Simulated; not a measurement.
# SnCsAu, a composed functional: a self-consistent calculation at fixed positions

Program: an electronic-structure code (development build), plane waves with its own PAW datasets. The cell is a known structure type with other elements put in, at an estimated volume, with no exact symmetry. It was generated, and needn't be a real material.

## Input

Lengths are in Å, energies in eV and positions fractional. Keys for the starting density, mixing and convergence are left out.

```yaml
crystal:
  lattice:
    - [-0.06269268, 3.70621121, 3.70622822]
    - [3.53725426, 0.05333919, 3.59019634]
    - [3.58320448, 3.63612857, 0.00738997]
  atoms:
    - { symbol: Sn, position: [0.986415, 0.012739, 0.008831] }
    - { symbol: Cs, position: [0.49054, 0.495813, 0.52288] }
    - { symbol: Au, position: [0.254848, 0.258705, 0.260144] }
kpoints:
  mp_grid: { grid: [4, 5, 4], shift: [0.5, 0.5, 0.5] }
magnetization:
  spin_polarized: false
scf:
  occupations: { method: fermi_dirac, width: 0.0435 }
  lower_state_search: "off"
hamiltonian:
  pseudopotentials: { kind: paw }
  xc: { exchange: { rpw86: 0.52, pbe: 0.48 }, correlation: pbe }
basis:
  ecutwfc: 420
```

## Result

- Free energy: -24938.9723 eV per cell, -8312.9908 eV per atom (its zero depends on the PAW datasets)
- Energy extrapolated to zero smearing: -24938.9605 eV per cell
- Valence electrons: 42
- k-points at the start of the run: 40
- Spin: not polarised

Electrons near each atom are the smooth valence density's integral over a sphere (radii in Å: Sn 1.40, Cs 1.40, Au 1.40). The spheres may overlap, only waves up to 11 Å⁻¹ are summed, and the values aren't ionic charges.

| Atom | Electrons |
|---|---|
| Sn 1 | 12.10 |
| Cs 2 | 6.77 |
| Au 3 | 17.81 |

Long-wave Fourier components of the smooth valence density, as its integral over the cell times exp(-iG·r), in electrons:

| h k l | d, Å | Re | Im |
|---|---|---|---|
| 1 0 0 | 4.283 | 4.82 | -14.3 |
| 1 1 1 | 4.185 | 7.49 | 14.3 |
| 0 0 1 | 4.175 | 4.41 | -14.5 |
| 0 1 0 | 4.105 | 4.47 | -15.5 |
| 1 0 1 | 3.643 | 0.01 | 1.21 |
| 1 1 0 | 3.642 | 0.01 | 1.55 |
| 0 1 1 | 3.590 | -0.09 | -0.14 |
| 2 1 1 | 2.620 | 19.3 | -1.57 |
| 1 0 -1 | 2.596 | 19.1 | 1.75 |
| 1 -1 0 | 2.562 | 18.8 | 1.46 |
| 1 1 2 | 2.552 | 18.5 | -3.23 |
| 0 1 -1 | 2.533 | 18.7 | 0.24 |
| 1 2 1 | 2.519 | 18.3 | -2.94 |
| 2 1 0 | 2.233 | 5.75 | 8.63 |

This state isn't known to be the ground state.
